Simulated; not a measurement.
# Mg6Ir2, r2SCAN: a self-consistent calculation at fixed positions

Program: an electronic-structure code (development build), plane waves with its own PAW datasets. The cell is strained, with displaced atoms. It was generated, and needn't be a real material.

## Input

Lengths are in Å, energies in eV and positions fractional. Keys for the starting density, mixing and convergence are left out.

```yaml
crystal:
  lattice:
    - [4.73742, -0.064791, 0.030598]
    - [-2.42482, 4.134011, -0.039612]
    - [0.055351, -0.050785, 8.290138]
  atoms:
    - { symbol: Mg, position: [0.324426, 0.655228, 0.622439] }
    - { symbol: Mg, position: [0.710488, 0.425301, 0.081705] }
    - { symbol: Mg, position: [0.331356, 0.729917, 0.937224] }
    - { symbol: Mg, position: [0.623337, 0.37795, 0.416027] }
    - { symbol: Mg, position: [0.969836, 0.906855, 0.259429] }
    - { symbol: Mg, position: [0.96751, 0.039892, 0.730182] }
    - { symbol: Ir, position: [0.33008, 0.741708, 0.220995] }
    - { symbol: Ir, position: [0.692963, 0.372102, 0.749318] }
kpoints:
  mp_grid: { grid: [5, 5, 2], shift: [0.5, 0.5, 0.0] }
magnetization:
  spin_polarized: false
scf:
  occupations: { method: fermi_dirac }
  lower_state_search: "off"
hamiltonian:
  pseudopotentials: { kind: paw }
  xc: r2scan
basis:
  ecutwfc: 500
```

## Result

- Free energy: -35455.3878 eV per cell, -4431.9235 eV per atom (its zero depends on the PAW datasets)
- Energy extrapolated to zero smearing: -35455.3374 eV per cell
- Valence electrons: 94
- k-points at the start of the run: 26
- Spin: not polarised

Electrons near each atom are the smooth valence density's integral over a sphere (radii in Å: Mg 1.40, Ir 1.40). The spheres may overlap, only waves up to 11 Å⁻¹ are summed, and the values aren't ionic charges.

| Atom | Electrons |
|---|---|
| Mg 1 | 9.01 |
| Mg 2 | 9.07 |
| Mg 3 | 9.22 |
| Mg 4 | 8.94 |
| Mg 5 | 9.44 |
| Mg 6 | 9.11 |
| Ir 7 | 16.08 |
| Ir 8 | 15.94 |

Long-wave Fourier components of the smooth valence density, as its integral over the cell times exp(-iG·r), in electrons:

| h k l | d, Å | Re | Im |
|---|---|---|---|
| 0 0 1 | 8.289 | 3.12 | 1.01 |
| 1 -1 0 | 4.150 | -13.9 | -8.54 |
| 0 0 2 | 4.145 | -26.7 | -8.08 |
| 0 1 0 | 4.100 | -13.6 | 11.5 |
| 1 0 0 | 4.053 | -10.1 | 3.13 |
| 1 -1 1 | 3.737 | -11.4 | 0.86 |
| 0 1 -1 | 3.692 | -15.1 | 10.2 |
| 1 -1 -1 | 3.686 | -4.32 | 0.09 |
| 0 1 1 | 3.658 | 14.3 | 2.39 |
| 1 0 1 | 3.649 | -8.00 | -0.43 |
| 1 0 -1 | 3.634 | 7.42 | -2.93 |
| 1 -1 2 | 2.958 | 0.96 | 3.08 |
| 0 1 -2 | 2.932 | -16.6 | -6.75 |
| 1 -1 -2 | 2.908 | -11.6 | -3.27 |

This state isn't known to be the ground state.
